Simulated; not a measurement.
# H2O4In2, PBE: a self-consistent calculation at fixed positions

Program: an electronic-structure code (development build), plane waves with its own PAW datasets. The cell is strained, with displaced atoms. It was generated, and needn't be a real material.

## Input

Lengths are in Å, energies in eV and positions fractional. Keys for the starting density, mixing and convergence are left out.

```yaml
crystal:
  lattice:
    - [5.306827, -0.071848, -0.022202]
    - [-0.062286, 4.484842, -0.005018]
    - [-0.013802, -0.003598, 3.303204]
  atoms:
    - { symbol: H, position: [0.516557, 0.206218, 0.986487] }
    - { symbol: H, position: [0.019599, 0.807285, 0.503395] }
    - { symbol: O, position: [0.620689, 0.010611, 0.991426] }
    - { symbol: O, position: [0.141761, 0.973167, 0.48839] }
    - { symbol: O, position: [0.351733, 0.469321, 0.00864] }
    - { symbol: O, position: [0.839427, 0.521388, 0.495536] }
    - { symbol: In, position: [0.999876, 0.267324, 0.006142] }
    - { symbol: In, position: [0.517144, 0.739893, 0.481907] }
kpoints:
  mp_grid: { grid: [4, 4, 5], shift: [0.0, 0.0, 0.0] }
magnetization:
  spin_polarized: false
scf:
  occupations: { method: fermi_dirac }
  lower_state_search: "off"
hamiltonian:
  pseudopotentials: { kind: paw }
  xc: pbe
basis:
  ecutwfc: 420
```

## Result

- Free energy: -13497.7177 eV per cell, -1687.2147 eV per atom (its zero depends on the PAW datasets)
- Energy extrapolated to zero smearing: -13497.7177 eV per cell
- Valence electrons: 52
- k-points at the start of the run: 42
- Spin: not polarised

Electrons near each atom are the smooth valence density's integral over a sphere (radii in Å: H 0.66, O 0.95, In 1.40). The spheres may overlap, only waves up to 11 Å⁻¹ are summed, and the values aren't ionic charges.

| Atom | Electrons |
|---|---|
| H 1 | 0.92 |
| H 2 | 1.08 |
| O 3 | 5.86 |
| O 4 | 5.87 |
| O 5 | 5.72 |
| O 6 | 5.74 |
| In 7 | 11.60 |
| In 8 | 11.79 |

Long-wave Fourier components of the smooth valence density, as the integral over the cell of the density times exp(-iG·r), in electrons:

| h k l | d, Å | Re | Im |
|---|---|---|---|
| 1 0 0 | 5.305 | -0.84 | 0.83 |
| 0 1 0 | 4.484 | -1.28 | 0.25 |
| 1 -1 0 | 3.472 | 0.63 | 13.2 |
| 1 1 0 | 3.379 | -1.69 | -14.3 |
| 0 0 1 | 3.303 | 0.03 | -1.65 |
| 1 0 -1 | 2.815 | 2.83 | -1.70 |
| 1 0 1 | 2.793 | 1.99 | -1.29 |
| 0 1 -1 | 2.662 | -0.80 | -17.0 |
| 0 1 1 | 2.656 | 0.34 | -16.2 |
| 2 0 0 | 2.653 | 10.6 | -2.10 |
| 1 -1 -1 | 2.397 | -2.98 | 12.3 |
| 1 -1 1 | 2.389 | -1.74 | 11.2 |
| 1 1 -1 | 2.370 | -0.80 | 11.8 |
| 1 1 1 | 2.354 | -3.11 | 11.1 |

This state isn't known to be the ground state.
